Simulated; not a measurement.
# NbCuN2, a composed functional: a self-consistent calculation at fixed positions

Program: an electronic-structure code (development build), plane waves with its own PAW datasets. The cell is a known structure type with other elements put in, then strained and with its atoms displaced. It was generated, and needn't be a real material.

## Input

Lengths are in Å, energies in eV and positions fractional. Keys for the starting density, mixing and convergence are left out.

```yaml
crystal:
  lattice:
    - [3.12743, -0.044691, 0.018882]
    - [-1.602418, 2.743779, 0.040237]
    - [0.0608, -1.707961, 5.670174]
  atoms:
    - { symbol: Nb, position: [0.585421, 0.009604, 0.554869] }
    - { symbol: Cu, position: [0.019565, 0.941669, 0.015316] }
    - { symbol: "N", position: [0.285656, 0.330392, 0.463749] }
    - { symbol: "N", position: [0.92383, 0.785604, 0.694702] }
kpoints:
  mp_grid: { grid: [7, 7, 3], shift: [0.5, 0.5, 0.5] }
magnetization:
  spin_polarized: false
scf:
  occupations: { method: fermi_dirac }
  lower_state_search: "off"
hamiltonian:
  pseudopotentials: { kind: paw }
  xc: { exchange: { slater: 0.64, pbe: 0.36 }, correlation: lda }
basis:
  ecutwfc: 420
```

## Result

- Free energy: -11847.4525 eV per cell, -2961.8631 eV per atom (its zero depends on the PAW datasets)
- Energy extrapolated to zero smearing: -11847.4478 eV per cell
- Valence electrons: 42
- k-points at the start of the run: 74
- Spin: not polarised

Electrons near each atom are the smooth valence density's integral over a sphere (radii in Å: Nb 1.40, Cu 1.40, N 1.02). The spheres may overlap, only waves up to 11 Å⁻¹ are summed, and the values aren't ionic charges.

| Atom | Electrons |
|---|---|
| Nb 1 | 13.11 |
| Cu 2 | 18.56 |
| N 3 | 5.40 |
| N 4 | 5.32 |

Long-wave Fourier components of the smooth valence density, as its integral over the cell times exp(-iG·r), in electrons:

| h k l | d, Å | Re | Im |
|---|---|---|---|
| 0 0 1 | 5.700 | 1.51 | 5.16 |
| 0 0 2 | 2.850 | 19.4 | -7.41 |
| 1 -1 0 | 2.713 | 12.0 | -5.30 |
| 0 1 -1 | 2.670 | 11.4 | 5.06 |
| 1 0 0 | 2.657 | 10.6 | -0.33 |
| 0 1 0 | 2.620 | 17.6 | 4.81 |
| 1 -1 1 | 2.608 | 14.0 | -10.5 |
| 1 0 -1 | 2.534 | 20.4 | -1.69 |
| 1 -1 -1 | 2.317 | 11.3 | -6.57 |
| 1 0 1 | 2.300 | 13.4 | -1.94 |
| 0 1 -2 | 2.257 | 10.1 | 6.31 |
| 0 1 1 | 2.168 | 5.87 | 7.06 |
| 1 -1 2 | 2.133 | 7.07 | -1.57 |
| 1 0 -2 | 2.079 | 3.97 | -1.12 |

This state isn't known to be the ground state.
